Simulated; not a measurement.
# GdH2, a composed functional: a self-consistent calculation at fixed positions

Program: an electronic-structure code (development build), plane waves with its own PAW datasets. The cell is strained, with displaced atoms. It was generated, and needn't be a real material.

## Input

Lengths are in Å, energies in eV and positions fractional. Keys for the starting density, mixing and convergence are left out.

```yaml
crystal:
  lattice:
    - [0.021639, 2.684773, 2.677119]
    - [2.73675, -0.024715, 2.723473]
    - [2.737661, 2.732038, -0.025627]
  atoms:
    - { symbol: Gd, position: [0.032825, 0.992941, 0.008422], spin: 7.0 }
    - { symbol: H, position: [0.320475, 0.263317, 0.236992] }
    - { symbol: H, position: [0.730475, 0.797012, 0.632838] }
kpoints:
  mp_grid: { grid: [4, 3, 3], shift: [0, 0, 0] }
magnetization:
  spin_polarized: true
scf:
  occupations: { method: methfessel_paxton, width: 0.0545 }
hamiltonian:
  pseudopotentials: { kind: paw }
  xc:
    exchange: pbe
    correlation: pbe
    exx: { coeff: 0.214, omega: 0.279 }
basis:
  ecutwfc: 420
```

## Result

The hybrid ran on the mesh above. Its free energy and density were then corrected to a 6×6×6 mesh, by adding the change that a PBE run showed between the two meshes.

- Free energy: -9367.9224 eV per cell, -3122.6408 eV per atom (its zero depends on the PAW datasets)
- Valence electrons: 20
- k-points at the start of the run: 19
- Spin: collinear
- Total spin moment of the cell: about 7.3 μB

Electrons near each atom are the smooth valence density's integral over a sphere (radii in Å: Gd 1.40, H 0.66). The spheres may overlap, only waves up to 11 Å⁻¹ are summed, and the values aren't ionic charges. The spin moments are the program's own, from other spheres that don't overlap.

| Atom | Electrons | Spin moment, μB |
|---|---|---|
| Gd 1 | 15.65 | 6.75 |
| H 2 | 0.67 | -0.02 |
| H 3 | 0.69 | -0.01 |

Long-wave Fourier components of the smooth valence density, as the integral over the cell of the density times exp(-iG·r), in electrons:

| h k l | d, Å | Re | Im |
|---|---|---|---|
| 0 0 1 | 3.169 | 10.3 | -0.76 |
| 0 1 0 | 3.168 | 11.0 | 0.45 |
| 1 1 1 | 3.129 | 11.2 | -2.24 |
| 1 0 0 | 3.096 | 9.93 | -2.09 |
| 0 1 1 | 2.726 | 8.20 | -0.39 |
| 1 0 1 | 2.720 | 8.08 | -2.76 |
| 1 1 0 | 2.712 | 8.07 | -1.05 |
| 0 1 -1 | 1.947 | 6.93 | 0.10 |
| 1 1 2 | 1.934 | 6.56 | -1.33 |
| 1 2 1 | 1.930 | 6.95 | -1.16 |
| 1 -1 0 | 1.917 | 6.77 | -1.49 |
| 1 0 -1 | 1.915 | 6.76 | -1.44 |
| 2 1 1 | 1.896 | 6.10 | -2.51 |
| 1 0 2 | 1.655 | 4.78 | -1.07 |

This state isn't known to be the ground state. The atoms' spin moments are those before the correction to the finer mesh.
